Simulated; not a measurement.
# Al2Ag2Te4, r2SCANh: a self-consistent calculation at fixed positions

Program: an electronic-structure code (development build), plane waves with its own PAW datasets. The cell is strained, with displaced atoms. It was generated, and needn't be a real material.

## Input

Lengths are in Å, energies in eV and positions fractional. Keys for the starting density, mixing and convergence are left out.

```yaml
crystal:
  lattice:
    - [-0.066445, 6.375291, 0.001085]
    - [6.259967, -0.066445, 0.07817]
    - [3.023322, 3.153404, -6.172021]
  atoms:
    - { symbol: Al, position: [0.544614, 0.518503, 0.982006] }
    - { symbol: Al, position: [0.245394, 0.701052, 0.52378] }
    - { symbol: Ag, position: [0.029903, 0.004839, 0.982809] }
    - { symbol: Ag, position: [0.746161, 0.234438, 0.492756] }
    - { symbol: Te, position: [0.371745, 0.363984, 0.761951] }
    - { symbol: Te, position: [0.617448, 0.090164, 0.267801] }
    - { symbol: Te, position: [0.858807, 0.844571, 0.750751] }
    - { symbol: Te, position: [0.143599, 0.589204, 0.253059] }
kpoints:
  mp_grid: { grid: [2, 2, 2], shift: [0, 0, 0] }
magnetization:
  spin_polarized: false
scf:
  occupations: { method: fermi_dirac }
hamiltonian:
  pseudopotentials: { kind: paw }
  xc: r2scanh
basis:
  ecutwfc: 500
```

## Result

The hybrid ran on the mesh above. Its free energy and density were then corrected to a 3×3×3 mesh, by adding the change that an r2SCAN run showed between the two meshes.

- Free energy: -44270.1118 eV per cell, -5533.7640 eV per atom (its zero depends on the PAW datasets)
- Valence electrons: 108
- k-points at the start of the run: 8
- Spin: not polarised

Electrons near each atom are the smooth valence density's integral over a sphere (radii in Å: Al 1.40, Ag 1.40, Te 1.40). The spheres may overlap, only waves up to 11 Å⁻¹ are summed, and the values aren't ionic charges.

| Atom | Electrons |
|---|---|
| Al 1 | 2.06 |
| Al 2 | 1.90 |
| Ag 3 | 18.09 |
| Ag 4 | 18.14 |
| Te 5 | 14.26 |
| Te 6 | 14.18 |
| Te 7 | 14.30 |
| Te 8 | 14.18 |

Long-wave Fourier components of the smooth valence density, as the integral over the cell of the density times exp(-iG·r), in electrons:

| h k l | d, Å | Re | Im |
|---|---|---|---|
| 0 0 1 | 6.210 | -0.78 | 1.53 |
| 1 0 0 | 5.673 | 11.9 | 11.5 |
| 1 0 1 | 5.669 | 14.3 | -16.7 |
| 0 1 0 | 5.644 | 14.8 | -14.4 |
| 0 1 1 | 5.535 | 10.1 | 14.9 |
| 1 -1 0 | 4.513 | 0.74 | 3.40 |
| 1 1 1 | 4.419 | 0.44 | -5.60 |
| 1 -1 1 | 3.681 | 39.6 | 41.2 |
| 1 1 0 | 3.631 | 21.4 | 41.2 |
| 1 -1 -1 | 3.622 | 24.7 | -48.6 |
| 1 1 2 | 3.571 | 33.0 | -39.7 |
| 0 1 -1 | 3.492 | 12.3 | 12.5 |
| 1 0 -1 | 3.473 | 14.4 | -18.8 |
| 1 0 2 | 3.471 | 12.8 | 11.8 |

This state isn't known to be the ground state.
